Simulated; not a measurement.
# Ta2Ge2, PBE: a self-consistent calculation at fixed positions

Program: an electronic-structure code (development build), plane waves with its own PAW datasets. The cell is a known structure type with other elements put in, then strained and with its atoms displaced. It was generated, and needn't be a real material.

## Input

Lengths are in Å, energies in eV and positions fractional. Keys for the starting density, mixing and convergence are left out.

```yaml
crystal:
  lattice:
    - [0.056821, 3.39357, -0.016192]
    - [3.496541, 0.056821, -0.011147]
    - [1.795744, 1.752887, -5.938439]
  atoms:
    - { symbol: Ta, position: [0.017756, 0.997514, 0.000152] }
    - { symbol: Ta, position: [0.766412, 0.26671, 0.502611] }
    - { symbol: Ge, position: [0.490787, 0.481163, 0.98499] }
    - { symbol: Ge, position: [0.26748, 0.759323, 0.49216] }
kpoints:
  mp_grid: { grid: [6, 5, 3], shift: [0.5, 0.5, 0.0] }
magnetization:
  spin_polarized: false
scf:
  occupations: { method: gaussian, width: 0.0611 }
  lower_state_search: "off"
hamiltonian:
  pseudopotentials: { kind: paw }
  xc: pbe
basis:
  ecutwfc: 420
```

## Result

- Free energy: -28452.2528 eV per cell, -7113.0632 eV per atom (its zero depends on the PAW datasets)
- Energy extrapolated to zero smearing: -28452.2494 eV per cell
- Valence electrons: 54
- k-points at the start of the run: 45
- Spin: not polarised

Electrons near each atom are the smooth valence density's integral over a sphere (radii in Å: Ta 1.40, Ge 1.40). The spheres may overlap, only waves up to 11 Å⁻¹ are summed, and the values aren't ionic charges.

| Atom | Electrons |
|---|---|
| Ta 1 | 11.40 |
| Ta 2 | 11.38 |
| Ge 3 | 13.61 |
| Ge 4 | 13.59 |

Long-wave Fourier components of the smooth valence density, as its integral over the cell times exp(-iG·r), in electrons:

| h k l | d, Å | Re | Im |
|---|---|---|---|
| 0 0 1 | 5.925 | -0.04 | 0.73 |
| 0 1 1 | 3.358 | -1.84 | -5.01 |
| 0 1 0 | 3.347 | -3.02 | 1.81 |
| 1 0 1 | 3.269 | -3.13 | 0.63 |
| 1 0 0 | 3.253 | -3.37 | -4.37 |
| 0 0 2 | 2.962 | 32.2 | 2.53 |
| 0 1 2 | 2.626 | -4.13 | 0.85 |
| 0 1 -1 | 2.609 | -3.92 | -3.58 |
| 1 0 2 | 2.585 | -2.61 | -6.30 |
| 1 0 -1 | 2.562 | -2.60 | 3.11 |
| 1 1 1 | 2.475 | -0.16 | 3.92 |
| 1 -1 0 | 2.395 | -0.03 | -0.68 |
| 1 1 2 | 2.293 | 24.3 | 0.84 |
| 1 1 0 | 2.275 | 24.4 | -1.24 |

This state isn't known to be the ground state.
